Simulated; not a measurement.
# Cs4Sn2As4, PBE: a self-consistent calculation at fixed positions

Program: an electronic-structure code (development build), plane waves with its own PAW datasets. The cell is a known structure type with other elements put in, then strained and with its atoms displaced. It was generated, and needn't be a real material.

## Input

Lengths are in Å, energies in eV and positions fractional. Keys for the starting density, mixing and convergence are left out.

```yaml
crystal:
  lattice:
    - [-0.025506, -0.031613, 7.094642]
    - [7.103967, -3.834523, 3.538622]
    - [7.148634, 3.870445, -3.589965]
  atoms:
    - { symbol: Cs, position: [0.338476, 0.006222, 0.676749] }
    - { symbol: Cs, position: [0.652711, 0.99264, 0.30288] }
    - { symbol: Cs, position: [0.148446, 0.703718, 0.011624] }
    - { symbol: Cs, position: [0.839052, 0.309374, 0.984543] }
    - { symbol: Sn, position: [0.275604, 0.481091, 0.516151] }
    - { symbol: Sn, position: [0.75957, 0.506067, 0.49197] }
    - { symbol: As, position: [0.332768, 0.785847, 0.420416] }
    - { symbol: As, position: [0.677003, 0.209361, 0.568085] }
    - { symbol: As, position: [0.178002, 0.419479, 0.776568] }
    - { symbol: As, position: [0.797573, 0.575161, 0.216389] }
kpoints:
  mp_grid: { grid: [4, 3, 3], shift: [0.0, 0.5, 0.0] }
magnetization:
  spin_polarized: false
scf:
  occupations: { method: fermi_dirac }
  lower_state_search: "off"
hamiltonian:
  pseudopotentials: { kind: paw }
  xc: pbe
basis:
  ecutwfc: 420
```

## Result

- Free energy: -54160.0029 eV per cell, -5416.0003 eV per atom (its zero depends on the PAW datasets)
- Energy extrapolated to zero smearing: -54159.9995 eV per cell
- Valence electrons: 124
- k-points at the start of the run: 19
- Spin: not polarised

Electrons near each atom are the smooth valence density's integral over a sphere (radii in Å: Cs 1.40, Sn 1.40, As 1.40). The spheres may overlap, only waves up to 11 Å⁻¹ are summed, and the values aren't ionic charges.

| Atom | Electrons |
|---|---|
| Cs 1 | 6.70 |
| Cs 2 | 6.70 |
| Cs 3 | 6.70 |
| Cs 4 | 6.69 |
| Sn 5 | 12.21 |
| Sn 6 | 12.32 |
| As 7 | 13.99 |
| As 8 | 13.99 |
| As 9 | 14.05 |
| As 10 | 14.04 |

Long-wave Fourier components of the smooth valence density, as its integral over the cell times exp(-iG·r), in electrons:

| h k l | d, Å | Re | Im |
|---|---|---|---|
| 0 1 1 | 7.126 | 31.0 | 0.81 |
| 0 0 1 | 6.770 | -35.5 | -0.35 |
| 0 1 0 | 6.742 | -32.9 | -1.04 |
| 1 0 -1 | 6.369 | -0.41 | -2.20 |
| 1 1 0 | 6.333 | -0.85 | -2.48 |
| 1 1 -1 | 5.232 | 5.70 | 1.43 |
| 1 0 0 | 5.186 | -3.73 | 1.31 |
| 1 0 -2 | 4.235 | -22.0 | 0.89 |
| 1 2 0 | 4.200 | 30.2 | 2.72 |
| 1 -1 -1 | 4.197 | 26.4 | -0.86 |
| 1 1 1 | 4.189 | -27.1 | -1.59 |
| 0 1 2 | 4.048 | -19.5 | -0.52 |
| 0 2 1 | 4.030 | -23.4 | -0.12 |
| 1 -1 -2 | 3.961 | -2.72 | -0.20 |

This state isn't known to be the ground state.
